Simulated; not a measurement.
# Rb2Mo2O8, r2SCAN: a self-consistent calculation at fixed positions

Program: an electronic-structure code (development build), plane waves with its own PAW datasets. The cell is a known structure type with other elements put in, then strained and with its atoms displaced. It was generated, and needn't be a real material.

## Input

Lengths are in Å, energies in eV and positions fractional. Keys for the starting density, mixing and convergence are left out.

```yaml
crystal:
  lattice:
    - [-0.028246, 5.59689, -0.114062]
    - [5.544839, -0.028246, -0.068207]
    - [2.834276, 2.911382, -6.364871]
  atoms:
    - { symbol: Rb, position: [0.88664, 0.616962, 0.752596] }
    - { symbol: Rb, position: [0.121397, 0.366177, 0.269084] }
    - { symbol: Mo, position: [0.351874, 0.108144, 0.747636], spin: 2.0 }
    - { symbol: Mo, position: [0.617952, 0.887268, 0.244041], spin: 2.0 }
    - { symbol: O, position: [0.179492, 0.250878, 0.928698] }
    - { symbol: O, position: [0.796237, 0.939791, 0.423261] }
    - { symbol: O, position: [0.454006, 0.777469, 0.917623] }
    - { symbol: O, position: [0.286163, 0.661216, 0.430486] }
    - { symbol: O, position: [0.831179, 0.712748, 0.113276] }
    - { symbol: O, position: [0.22116, 0.042218, 0.590701] }
    - { symbol: O, position: [0.61361, 0.224412, 0.05103] }
    - { symbol: O, position: [0.644625, 0.324393, 0.62283] }
kpoints:
  mp_grid: { grid: [4, 4, 3], shift: [0.0, 0.5, 0.0] }
magnetization:
  spin_polarized: true
scf:
  occupations: { method: methfessel_paxton, width: 0.0311 }
hamiltonian:
  pseudopotentials: { kind: paw }
  xc: r2scan
basis:
  ecutwfc: 500
```

## Result

- Free energy: -21037.4421 eV per cell, -1753.1202 eV per atom (its zero depends on the PAW datasets)
- Energy extrapolated to zero smearing: -21037.4421 eV per cell
- Valence electrons: 94
- k-points at the start of the run: 24
- Spin: collinear
- Total spin moment of the cell: about -2.0 μB

Electrons near each atom are the smooth valence density's integral over a sphere (radii in Å: Rb 1.40, Mo 1.40, O 0.95). The spheres may overlap, only waves up to 11 Å⁻¹ are summed, and the values aren't ionic charges. The spin moments are the program's own, from other spheres that don't overlap.

| Atom | Electrons | Spin moment, μB |
|---|---|---|
| Rb 1 | 7.61 | -0.02 |
| Rb 2 | 7.54 | -0.03 |
| Mo 3 | 14.12 | 0.04 |
| Mo 4 | 13.30 | 0.06 |
| O 5 | 5.67 | -0.05 |
| O 6 | 5.41 | -0.76 |
| O 7 | 5.42 | -0.78 |
| O 8 | 5.62 | -0.03 |
| O 9 | 5.68 | -0.03 |
| O 10 | 5.75 | -0.01 |
| O 11 | 5.60 | -0.14 |
| O 12 | 5.77 | -0.10 |

Long-wave Fourier components of the smooth valence density, as its integral over the cell times exp(-iG·r), in electrons:

| h k l | d, Å | Re | Im |
|---|---|---|---|
| 0 0 1 | 6.268 | 0.24 | 1.86 |
| 1 0 1 | 5.187 | 10.5 | 1.78 |
| 0 1 1 | 5.117 | 9.75 | -1.06 |
| 1 0 0 | 5.032 | -10.9 | -1.06 |
| 0 1 0 | 5.024 | 12.6 | -0.23 |
| 1 -1 0 | 3.959 | 0.58 | -1.80 |
| 1 1 1 | 3.916 | 1.05 | -1.12 |
| 1 0 2 | 3.415 | 11.8 | 0.18 |
| 1 1 2 | 3.392 | 28.4 | 2.04 |
| 0 1 2 | 3.377 | -9.74 | -1.57 |
| 1 -1 1 | 3.364 | 29.9 | 0.41 |
| 1 -1 -1 | 3.330 | -26.7 | 0.34 |
| 0 1 -1 | 3.298 | -14.2 | -2.39 |
| 1 0 -1 | 3.284 | -15.0 | 5.53 |

This state isn't known to be the ground state.
